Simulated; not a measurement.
# Si2Mg4O8, r2SCAN: a self-consistent calculation at fixed positions

Program: an electronic-structure code (development build), plane waves with its own PAW datasets. The cell matches entry 9000273 of the Crystallography Open Database, at 1.029 times its volume per atom.

## Input

Lengths are in Å, energies in eV and positions fractional. Keys for the starting density, mixing and convergence are left out.

```yaml
crystal:
  lattice:
    - [5.06290853, 2.91256054, 0.0]
    - [5.06290853, -2.91256054, 0.0]
    - [0.0, 0.0, -4.56317977]
  atoms:
    - { symbol: Si, position: [0.3309, 0.3309, 0.1462] }
    - { symbol: Si, position: [0.6691, 0.6691, 0.8538] }
    - { symbol: Mg, position: [0.0, 0.0, 0.5] }
    - { symbol: Mg, position: [0.5, 0.5, 0.5] }
    - { symbol: Mg, position: [0.5, 0.0, 0.5] }
    - { symbol: Mg, position: [0.0, 0.5, 0.5] }
    - { symbol: O, position: [0.8292, 0.8292, 0.7781] }
    - { symbol: O, position: [0.1708, 0.1708, 0.2219] }
    - { symbol: O, position: [0.3337, 0.3337, 0.7837] }
    - { symbol: O, position: [0.6663, 0.6663, 0.2163] }
    - { symbol: O, position: [0.347, 0.8258, 0.7804] }
    - { symbol: O, position: [0.1742, 0.653, 0.2196] }
    - { symbol: O, position: [0.653, 0.1742, 0.2196] }
    - { symbol: O, position: [0.8258, 0.347, 0.7804] }
kpoints:
  mp_grid: { grid: [4, 4, 4], shift: [0.0, 0.0, 0.0] }
magnetization:
  spin_polarized: false
scf:
  occupations: { method: gaussian, width: 0.0671 }
  lower_state_search: "off"
hamiltonian:
  pseudopotentials: { kind: paw }
  xc: r2scan
basis:
  ecutwfc: 500
```

## Result

- Free energy: -13545.9926 eV per cell, -967.5709 eV per atom (its zero depends on the PAW datasets)
- Energy extrapolated to zero smearing: -13545.9926 eV per cell
- Valence electrons: 96
- k-points at the start of the run: 24
- Spin: not polarised

Electrons near each atom are the smooth valence density's integral over a sphere (radii in Å: Si 1.40, Mg 1.40, O 0.95). The spheres may overlap, only waves up to 11 Å⁻¹ are summed, and the values aren't ionic charges.

| Atom | Electrons |
|---|---|
| Si 1 | 7.08 |
| Si 2 | 7.08 |
| Mg 3 | 9.26 |
| Mg 4 | 9.99 |
| Mg 5 | 9.99 |
| Mg 6 | 9.99 |
| O 7 | 5.85 |
| O 8 | 5.85 |
| O 9 | 5.91 |
| O 10 | 5.91 |
| O 11 | 5.85 |
| O 12 | 5.85 |
| O 13 | 5.85 |
| O 14 | 5.85 |

Long-wave Fourier components of the smooth valence density, as the integral over the cell of the density times exp(-iG·r), in electrons:

| h k l | d, Å | Re | Im |
|---|---|---|---|
| 1 1 0 | 5.063 | -3.73 | 0.00 |
| 0 1 0 | 5.049 | -3.90 | 0.00 |
| 1 0 0 | 5.049 | -3.90 | 0.00 |
| 0 0 1 | 4.563 | -22.1 | 0.00 |
| 1 1 1 | 3.390 | 1.39 | 0.00 |
| 1 1 -1 | 3.390 | -3.19 | 0.00 |
| 0 1 1 | 3.385 | -3.60 | 0.00 |
| 0 1 -1 | 3.385 | 1.50 | 0.00 |
| 1 0 1 | 3.385 | -3.60 | 0.00 |
| 1 0 -1 | 3.385 | 1.50 | 0.00 |
| 1 2 0 | 2.920 | 1.78 | 0.00 |
| 2 1 0 | 2.920 | 1.78 | 0.00 |
| 1 -1 0 | 2.913 | 1.84 | 0.00 |
| 2 2 0 | 2.531 | 9.35 | 0.00 |

This state isn't known to be the ground state.
